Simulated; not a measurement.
# GeS4SrLu2, BLYP: a self-consistent calculation at fixed positions

Program: an electronic-structure code (development build), plane waves with its own PAW datasets. The cell is a known structure type with other elements put in, at an estimated volume. It was generated, and needn't be a real material.

## Input

Lengths are in Å, energies in eV and positions fractional. Keys for the starting density, mixing and convergence are left out.

```yaml
crystal:
  lattice:
    - [-3.454703, 3.454703, 4.093152]
    - [3.454703, -3.454703, 4.093152]
    - [3.454703, 3.454703, -4.093152]
  atoms:
    - { symbol: Ge, position: [0.5, 0.5, 0.0] }
    - { symbol: S, position: [0.14205, 0.53335, 0.0] }
    - { symbol: S, position: [0.46665, 0.46665, 0.6087] }
    - { symbol: S, position: [0.53335, 0.14205, 0.0] }
    - { symbol: S, position: [0.85795, 0.85795, 0.3913] }
    - { symbol: Sr, position: [0.0, 0.0, 0.0] }
    - { symbol: Lu, position: [0.75, 0.25, 0.5] }
    - { symbol: Lu, position: [0.25, 0.75, 0.5] }
kpoints:
  mp_grid: { grid: [4, 4, 4], shift: [0.0, 0.0, 0.0] }
magnetization:
  spin_polarized: false
scf:
  occupations: { method: fermi_dirac }
  lower_state_search: "off"
hamiltonian:
  pseudopotentials: { kind: paw }
  xc: blyp
basis:
  ecutwfc: 420
```

## Result

- Free energy: -41008.9536 eV per cell, -5126.1192 eV per atom (its zero depends on the PAW datasets)
- Energy extrapolated to zero smearing: -41008.8940 eV per cell
- Valence electrons: 98
- k-points at the start of the run: 13
- Spin: not polarised

Electrons near each atom are the smooth valence density's integral over a sphere (radii in Å: Ge 1.40, S 1.32, Sr 1.40, Lu 1.40). The spheres may overlap, only waves up to 11 Å⁻¹ are summed, and the values aren't ionic charges.

| Atom | Electrons |
|---|---|
| Ge 1 | 13.12 |
| S 2 | 5.50 |
| S 3 | 5.50 |
| S 4 | 5.50 |
| S 5 | 5.50 |
| Sr 6 | 7.97 |
| Lu 7 | 22.96 |
| Lu 8 | 22.96 |

Long-wave Fourier components of the smooth valence density, as its integral over the cell times exp(-iG·r), in electrons:

| h k l | d, Å | Re | Im |
|---|---|---|---|
| 0 1 0 | 5.280 | -8.02 | 0.00 |
| 0 1 -1 | 5.280 | -8.02 | 0.00 |
| 1 0 0 | 5.280 | -8.02 | 0.00 |
| 1 0 -1 | 5.280 | -8.02 | 0.00 |
| 0 0 1 | 4.886 | -21.5 | 0.00 |
| 1 -1 0 | 4.886 | -21.5 | 0.00 |
| 1 1 -1 | 4.093 | -29.6 | 0.00 |
| 1 -1 1 | 3.455 | 42.5 | 0.00 |
| 1 -1 -1 | 3.455 | 42.5 | 0.00 |
| 0 2 -1 | 3.138 | 49.3 | -9.26 |
| 1 1 0 | 3.138 | 49.3 | 9.26 |
| 1 1 -2 | 3.138 | 49.3 | 9.26 |
| 2 0 -1 | 3.138 | 49.3 | -9.26 |
| 0 1 1 | 2.891 | -3.68 | -5.13 |

This state isn't known to be the ground state.
